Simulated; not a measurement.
# BiNaBr6, PBE: a self-consistent calculation at fixed positions

Program: an electronic-structure code (development build), plane waves with its own PAW datasets. The cell is a known structure type with other elements put in, then strained and with its atoms displaced. It was generated, and needn't be a real material.

## Input

Lengths are in Å, energies in eV and positions fractional. Keys for the starting density, mixing and convergence are left out.

```yaml
crystal:
  lattice:
    - [6.786452, -0.054035, 0.049962]
    - [-3.440022, 6.06875, -0.021199]
    - [0.07737, -4.023782, 6.495154]
  atoms:
    - { symbol: Bi, position: [0.005997, 0.930889, 0.955018] }
    - { symbol: Na, position: [0.524121, 0.947182, 0.467227] }
    - { symbol: Br, position: [0.410624, 0.244583, 0.196426] }
    - { symbol: Br, position: [0.054841, 0.391646, 0.21083] }
    - { symbol: Br, position: [0.776461, 0.790171, 0.234729] }
    - { symbol: Br, position: [0.621092, 0.814333, 0.760961] }
    - { symbol: Br, position: [0.961489, 0.541298, 0.796026] }
    - { symbol: Br, position: [0.182503, 0.177606, 0.746425] }
kpoints:
  mp_grid: { grid: [3, 4, 3], shift: [0.0, 0.0, 0.5] }
magnetization:
  spin_polarized: false
scf:
  occupations: { method: fermi_dirac, width: 0.0523 }
  lower_state_search: "off"
hamiltonian:
  pseudopotentials: { kind: paw }
  xc: pbe
basis:
  ecutwfc: 420
```

## Result

- Free energy: -30584.0756 eV per cell, -3823.0094 eV per atom (its zero depends on the PAW datasets)
- Energy extrapolated to zero smearing: -30584.0604 eV per cell
- Valence electrons: 66
- k-points at the start of the run: 19
- Spin: not polarised

Electrons near each atom are the smooth valence density's integral over a sphere (radii in Å: Bi 1.40, Na 1.40, Br 1.40). The spheres may overlap, only waves up to 11 Å⁻¹ are summed, and the values aren't ionic charges.

| Atom | Electrons |
|---|---|
| Bi 1 | 13.03 |
| Na 2 | 8.17 |
| Br 3 | 6.10 |
| Br 4 | 6.05 |
| Br 5 | 6.04 |
| Br 6 | 6.10 |
| Br 7 | 6.28 |
| Br 8 | 6.03 |

Long-wave Fourier components of the smooth valence density, as its integral over the cell times exp(-iG·r), in electrons:

| h k l | d, Å | Re | Im |
|---|---|---|---|
| 0 0 1 | 6.497 | 10.0 | 1.97 |
| 0 1 -1 | 5.768 | 6.40 | -2.67 |
| 1 -1 0 | 5.677 | 11.8 | 1.15 |
| 1 0 0 | 5.647 | 9.15 | 1.50 |
| 0 1 0 | 5.138 | 14.5 | 5.33 |
| 1 -1 1 | 5.110 | 16.3 | -7.22 |
| 1 0 -1 | 5.003 | 17.9 | -7.97 |
| 0 1 -2 | 3.790 | 22.2 | -0.50 |
| 1 0 1 | 3.776 | 17.5 | 3.83 |
| 1 -1 -1 | 3.749 | 13.1 | -9.91 |
| 1 -2 1 | 3.487 | 3.77 | -5.13 |
| 1 1 -1 | 3.440 | 5.64 | 2.07 |
| 2 -1 0 | 3.393 | 5.31 | -7.07 |
| 1 -1 2 | 3.280 | -3.51 | -3.36 |

This state isn't known to be the ground state.
